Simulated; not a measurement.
# Rb4Cd4H8, r2SCAN: a self-consistent calculation at fixed positions

Program: an electronic-structure code (development build), plane waves with its own PAW datasets. The cell is a known structure type with other elements put in, at an estimated volume. It was generated, and needn't be a real material.

## Input

Lengths are in Å, energies in eV and positions fractional. Keys for the starting density, mixing and convergence are left out.

```yaml
crystal:
  lattice:
    - [7.780014, 0.0, 0.0]
    - [0.0, 4.680158, 0.0]
    - [0.0, 0.0, 9.964673]
  atoms:
    - { symbol: Rb, position: [0.3828, 0.25, 0.1734] }
    - { symbol: Rb, position: [0.1172, 0.75, 0.6734] }
    - { symbol: Rb, position: [0.8828, 0.25, 0.3266] }
    - { symbol: Rb, position: [0.6172, 0.75, 0.8266] }
    - { symbol: Cd, position: [0.4365, 0.25, 0.5351] }
    - { symbol: Cd, position: [0.0635, 0.75, 0.0351] }
    - { symbol: Cd, position: [0.9365, 0.25, 0.9649] }
    - { symbol: Cd, position: [0.5635, 0.75, 0.4649] }
    - { symbol: H, position: [0.2229, 0.25, 0.4822] }
    - { symbol: H, position: [0.2771, 0.75, 0.9822] }
    - { symbol: H, position: [0.7229, 0.25, 0.0178] }
    - { symbol: H, position: [0.7771, 0.75, 0.5178] }
    - { symbol: H, position: [0.1044, 0.75, 0.2056] }
    - { symbol: H, position: [0.3956, 0.25, 0.7056] }
    - { symbol: H, position: [0.6044, 0.75, 0.2944] }
    - { symbol: H, position: [0.8956, 0.25, 0.7944] }
kpoints:
  mp_grid: { grid: [3, 4, 2], shift: [0.5, 0.0, 0.0] }
magnetization:
  spin_polarized: false
scf:
  occupations: { method: fermi_dirac, width: 0.1008 }
  lower_state_search: "off"
hamiltonian:
  pseudopotentials: { kind: paw }
  xc: r2scan
basis:
  ecutwfc: 500
```

## Result

- Free energy: -46310.8190 eV per cell, -2894.4262 eV per atom (its zero depends on the PAW datasets)
- Energy extrapolated to zero smearing: -46310.7283 eV per cell
- Valence electrons: 124
- k-points at the start of the run: 12
- Spin: not polarised

Electrons near each atom are the smooth valence density's integral over a sphere (radii in Å: Rb 1.40, Cd 1.40, H 0.66). The spheres may overlap, only waves up to 11 Å⁻¹ are summed, and the values aren't ionic charges.

| Atom | Electrons |
|---|---|
| Rb 1 | 7.45 |
| Rb 2 | 7.45 |
| Rb 3 | 7.45 |
| Rb 4 | 7.45 |
| Cd 5 | 19.03 |
| Cd 6 | 19.03 |
| Cd 7 | 19.03 |
| Cd 8 | 19.03 |
| H 9 | 0.66 |
| H 10 | 0.66 |
| H 11 | 0.66 |
| H 12 | 0.66 |
| H 13 | 0.66 |
| H 14 | 0.66 |
| H 15 | 0.66 |
| H 16 | 0.66 |

Long-wave Fourier components of the smooth valence density, as its integral over the cell times exp(-iG·r), in electrons:

| h k l | d, Å | Re | Im |
|---|---|---|---|
| 1 0 1 | 6.132 | 55.0 | 0.00 |
| 1 0 -1 | 6.132 | 55.0 | 0.00 |
| 0 0 2 | 4.982 | 47.3 | 0.00 |
| 0 1 1 | 4.236 | -3.32 | 0.00 |
| 0 1 -1 | 4.236 | 3.32 | 0.00 |
| 1 0 2 | 4.196 | -23.6 | 0.00 |
| 1 0 -2 | 4.196 | 23.6 | 0.00 |
| 2 0 0 | 3.890 | 43.0 | 0.00 |
| 1 1 1 | 3.720 | 20.6 | 0.00 |
| 1 1 -1 | 3.720 | 20.6 | 0.00 |
| 1 -1 1 | 3.720 | -20.6 | 0.00 |
| 1 -1 -1 | 3.720 | -20.6 | 0.00 |
| 2 0 1 | 3.624 | 5.38 | 0.00 |
| 2 0 -1 | 3.624 | -5.38 | 0.00 |

This state isn't known to be the ground state.
